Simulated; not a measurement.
# Li4Br4, PBE: a self-consistent calculation at fixed positions

Program: an electronic-structure code (development build), plane waves with its own PAW datasets. The cell is a crystal's, with a point defect. It was generated, and needn't be a real material.

## Input

Lengths are in Å, energies in eV and positions fractional. Keys for the starting density, mixing and convergence are left out.

```yaml
crystal:
  lattice:
    - [-5.425591, 0.009529, -0.023502]
    - [0.023502, -0.000378, 5.399528]
    - [-2.710574, 5.483835, 2.687635]
  atoms:
    - { symbol: Li, position: [0.001184, 0.003327, 0.00902] }
    - { symbol: Li, position: [0.479394, 0.497251, 0.009422] }
    - { symbol: Li, position: [0.249783, 0.752273, 0.4379] }
    - { symbol: Br, position: [0.710854, 0.246024, 0.505591] }
    - { symbol: Br, position: [0.199328, 0.256892, 0.518634] }
    - { symbol: Br, position: [0.768787, 0.749178, 0.475568] }
    - { symbol: Li, position: [0.02241, 0.550203, 0.968154] }
    - { symbol: Br, position: [0.510443, 0.006668, 0.983154] }
kpoints:
  mp_grid: { grid: [4, 4, 4], shift: [0.0, 0.0, 0.0] }
magnetization:
  spin_polarized: false
scf:
  occupations: { method: fermi_dirac }
  lower_state_search: "off"
hamiltonian:
  pseudopotentials: { kind: paw }
  xc: pbe
basis:
  ecutwfc: 420
```

## Result

- Free energy: -11954.4099 eV per cell, -1494.3012 eV per atom (its zero depends on the PAW datasets)
- Energy extrapolated to zero smearing: -11954.3601 eV per cell
- Valence electrons: 40
- k-points at the start of the run: 36
- Spin: not polarised

Electrons near each atom are the smooth valence density's integral over a sphere (radii in Å: Li 1.40, Br 1.40). The spheres may overlap, only waves up to 11 Å⁻¹ are summed, and the values aren't ionic charges.

| Atom | Electrons |
|---|---|
| Li 1 | 2.61 |
| Li 2 | 2.49 |
| Li 3 | 2.74 |
| Br 4 | 6.23 |
| Br 5 | 6.14 |
| Br 6 | 6.15 |
| Li 7 | 2.43 |
| Br 8 | 6.18 |

Long-wave Fourier components of the smooth valence density, as its integral over the cell times exp(-iG·r), in electrons:

| h k l | d, Å | Re | Im |
|---|---|---|---|
| 0 0 1 | 5.479 | -5.98 | -0.24 |
| 1 0 1 | 4.869 | -3.40 | -3.30 |
| 1 0 0 | 4.855 | -1.80 | 2.49 |
| 0 1 0 | 4.844 | 2.81 | -2.33 |
| 0 1 1 | 4.843 | 5.28 | 3.37 |
| 1 -1 0 | 3.844 | -0.22 | 0.06 |
| 1 1 1 | 3.811 | 0.23 | -0.45 |
| 1 -1 1 | 3.151 | -2.55 | -0.31 |
| 1 -1 -1 | 3.143 | -2.26 | 0.33 |
| 1 1 2 | 3.132 | -3.05 | 0.93 |
| 1 1 0 | 3.125 | -2.25 | 1.62 |
| 1 0 2 | 3.035 | -0.73 | 1.34 |
| 0 1 -1 | 3.026 | -0.14 | 1.66 |
| 0 1 2 | 3.025 | -1.96 | -1.38 |

This state isn't known to be the ground state.
